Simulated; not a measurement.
# Pr6Au2, r2SCAN: a self-consistent calculation at fixed positions

Program: an electronic-structure code (development build), plane waves with its own PAW datasets. The cell is disordered. It was generated, and needn't be a real material.

## Input

Lengths are in Å, energies in eV and positions fractional. Keys for the starting density, mixing and convergence are left out.

```yaml
crystal:
  lattice:
    - [6.561692, 0.905603, 0.386751]
    - [-0.157353, 5.978445, -1.829489]
    - [-0.19375, -0.37866, 6.213896]
  atoms:
    - { symbol: Pr, position: [0.735, 0.489668, 0.979461] }
    - { symbol: Pr, position: [0.283039, 0.629372, 0.824938] }
    - { symbol: Pr, position: [0.368481, 0.307994, 0.214062] }
    - { symbol: Pr, position: [0.826908, 0.981078, 0.980743] }
    - { symbol: Pr, position: [0.055342, 0.780299, 0.345819] }
    - { symbol: Pr, position: [0.581757, 0.059824, 0.551672] }
    - { symbol: Au, position: [0.183167, 0.094934, 0.778724] }
    - { symbol: Au, position: [0.673446, 0.596663, 0.561337] }
kpoints:
  mp_grid: { grid: [3, 3, 3], shift: [0.5, 0.0, 0.0] }
magnetization:
  spin_polarized: false
scf:
  occupations: { method: fermi_dirac }
  lower_state_search: standard
hamiltonian:
  pseudopotentials: { kind: paw }
  xc: r2scan
basis:
  ecutwfc: 500
```

## Result

- Free energy: -68012.4396 eV per cell, -8501.5550 eV per atom (its zero depends on the PAW datasets)
- Energy extrapolated to zero smearing: -68011.6355 eV per cell
- Valence electrons: 116
- k-points at the start of the run: 14
- Spin: not polarised

Electrons near each atom are the smooth valence density's integral over a sphere (radii in Å: Pr 1.40, Au 1.40). The spheres may overlap, only waves up to 11 Å⁻¹ are summed, and the values aren't ionic charges.

| Atom | Electrons |
|---|---|
| Pr 1 | 10.58 |
| Pr 2 | 10.45 |
| Pr 3 | 10.49 |
| Pr 4 | 10.58 |
| Pr 5 | 10.52 |
| Pr 6 | 10.50 |
| Au 7 | 17.99 |
| Au 8 | 17.94 |

Long-wave Fourier components of the smooth valence density, as its integral over the cell times exp(-iG·r), in electrons:

| h k l | d, Å | Re | Im |
|---|---|---|---|
| 1 0 0 | 6.600 | -5.70 | 3.01 |
| 0 1 0 | 5.830 | 0.79 | 4.83 |
| 0 0 1 | 5.828 | -0.77 | 19.2 |
| 0 1 -1 | 5.122 | 2.07 | -17.2 |
| 1 1 0 | 4.608 | 2.40 | -4.08 |
| 1 0 1 | 4.489 | 15.3 | -7.63 |
| 1 0 -1 | 4.257 | 6.70 | -5.54 |
| 1 -1 0 | 4.164 | 23.9 | -19.2 |
| 1 1 -1 | 4.131 | -16.6 | 2.45 |
| 1 -1 1 | 3.966 | -2.35 | 13.9 |
| 0 1 1 | 3.544 | 2.95 | -2.70 |
| 2 0 0 | 3.300 | -23.6 | -16.4 |
| 1 1 1 | 3.253 | 30.2 | 5.54 |
| 0 2 -1 | 3.077 | -20.8 | -5.78 |

This state isn't known to be the ground state.
